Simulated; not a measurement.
# Ge2Lu2Au2, PBE: a self-consistent calculation at fixed positions

Program: an electronic-structure code (development build), plane waves with its own PAW datasets. The cell matches entry 1510166 of the Crystallography Open Database, at 1.040 times its volume per atom.

## Input

Lengths are in Å, energies in eV and positions fractional. Keys for the starting density, mixing and convergence are left out.

```yaml
crystal:
  lattice:
    - [4.435346, 0.0, 0.0]
    - [-2.217673, 3.841126, 0.0]
    - [0.0, 0.0, 7.207804]
  atoms:
    - { symbol: Ge, position: [0.3333, 0.6667, 0.2886] }
    - { symbol: Ge, position: [0.6666, 0.3333, 0.7886] }
    - { symbol: Lu, position: [0.0, 0.0, 0.9941] }
    - { symbol: Lu, position: [0.0, 0.0, 0.4941] }
    - { symbol: Au, position: [0.3333, 0.6667, 0.7] }
    - { symbol: Au, position: [0.6666, 0.3333, 0.2] }
kpoints:
  mp_grid: { grid: [5, 5, 3], shift: [0.0, 0.0, 0.5] }
magnetization:
  spin_polarized: false
scf:
  occupations: { method: fermi_dirac }
  lower_state_search: "off"
hamiltonian:
  pseudopotentials: { kind: paw }
  xc: pbe
basis:
  ecutwfc: 420
```

## Result

- Free energy: -64357.9956 eV per cell, -10726.3326 eV per atom (its zero depends on the PAW datasets)
- Energy extrapolated to zero smearing: -64357.9796 eV per cell
- Valence electrons: 116
- k-points at the start of the run: 24
- Spin: not polarised

Electrons near each atom are the smooth valence density's integral over a sphere (radii in Å: Ge 1.40, Lu 1.40, Au 1.40). The spheres may overlap, only waves up to 11 Å⁻¹ are summed, and the values aren't ionic charges.

| Atom | Electrons |
|---|---|
| Ge 1 | 13.08 |
| Ge 2 | 13.08 |
| Lu 3 | 22.82 |
| Lu 4 | 22.82 |
| Au 5 | 18.03 |
| Au 6 | 18.03 |

Long-wave Fourier components of the smooth valence density, as its integral over the cell times exp(-iG·r), in electrons:

| h k l | d, Å | Re | Im |
|---|---|---|---|
| 0 1 0 | 3.841 | 13.8 | 0.00 |
| 1 0 0 | 3.841 | 13.8 | -0.01 |
| 1 -1 0 | 3.841 | 13.8 | -0.01 |
| 0 0 2 | 3.604 | -2.97 | -3.08 |
| 0 1 1 | 3.390 | -3.89 | -11.3 |
| 0 1 -1 | 3.390 | 3.89 | -11.3 |
| 1 0 1 | 3.390 | 3.89 | 11.3 |
| 1 0 -1 | 3.390 | -3.89 | 11.3 |
| 1 -1 1 | 3.390 | -3.89 | -11.3 |
| 1 -1 -1 | 3.390 | 3.89 | -11.3 |
| 0 1 2 | 2.628 | 47.5 | 4.15 |
| 0 1 -2 | 2.628 | 47.5 | -4.15 |
| 1 0 2 | 2.628 | 47.5 | 4.16 |
| 1 0 -2 | 2.628 | 47.5 | -4.15 |

This state isn't known to be the ground state.
